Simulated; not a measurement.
# SbF5Na, PBE: a self-consistent calculation at fixed positions

Program: an electronic-structure code (development build), plane waves with its own PAW datasets. The cell is a crystal's, with a point defect. It was generated, and needn't be a real material.

## Input

Lengths are in Å, energies in eV and positions fractional. Keys for the starting density, mixing and convergence are left out.

```yaml
crystal:
  lattice:
    - [-0.025519, 4.164544, 4.147283]
    - [4.152112, -0.014735, 4.1365]
    - [4.1736, 4.175248, -0.036223]
  atoms:
    - { symbol: Sb, position: [0.029723, 0.975833, 0.01737] }
    - { symbol: F, position: [0.769726, 0.215357, 0.224578] }
    - { symbol: F, position: [0.198091, 0.798312, 0.232273] }
    - { symbol: F, position: [0.191053, 0.768242, 0.784405] }
    - { symbol: F, position: [0.77724, 0.21265, 0.782558] }
    - { symbol: F, position: [0.231839, 0.18047, 0.796218] }
    - { symbol: Na, position: [0.498892, 0.525931, 0.495164] }
kpoints:
  mp_grid: { grid: [4, 4, 4], shift: [0.0, 0.0, 0.0] }
magnetization:
  spin_polarized: true
scf:
  occupations: { method: fermi_dirac }
hamiltonian:
  pseudopotentials: { kind: paw }
  xc: pbe
total_charge: -1
basis:
  ecutwfc: 420
```

## Result

- Free energy: -12008.1632 eV per cell, -1715.4519 eV per atom (its zero depends on the PAW datasets)
- Energy extrapolated to zero smearing: -12008.1632 eV per cell
- Valence electrons: 60
- k-points at the start of the run: 36
- Spin: collinear, with every site's spin moment under 0.01 μB

Electrons near each atom are the smooth valence density's integral over a sphere (radii in Å: Sb 1.40, F 0.96, Na 1.40). The spheres may overlap, only waves up to 11 Å⁻¹ are summed, and the values aren't ionic charges.

| Atom | Electrons |
|---|---|
| Sb 1 | 15.80 |
| F 2 | 6.80 |
| F 3 | 7.03 |
| F 4 | 6.81 |
| F 5 | 6.75 |
| F 6 | 6.92 |
| Na 7 | 8.29 |

Long-wave Fourier components of the smooth valence density, as its integral over the cell times exp(-iG·r), in electrons:

| h k l | d, Å | Re | Im |
|---|---|---|---|
| 0 0 1 | 4.843 | 10.2 | 4.44 |
| 1 0 0 | 4.826 | 10.8 | -7.57 |
| 0 1 0 | 4.809 | 12.2 | -2.79 |
| 1 1 1 | 4.787 | 8.64 | -6.32 |
| 1 0 1 | 4.177 | 24.9 | -3.11 |
| 0 1 1 | 4.175 | 25.0 | -0.88 |
| 1 1 0 | 4.160 | 37.5 | -1.77 |
| 1 0 -1 | 2.964 | 11.2 | -2.92 |
| 0 1 -1 | 2.957 | 11.6 | -1.75 |
| 1 -1 0 | 2.955 | 0.48 | -5.30 |
| 1 1 2 | 2.952 | -0.35 | -3.69 |
| 2 1 1 | 2.939 | 9.95 | -3.21 |
| 1 2 1 | 2.930 | 11.2 | -7.59 |
| 0 1 2 | 2.526 | -2.35 | 4.85 |

This state isn't known to be the ground state.
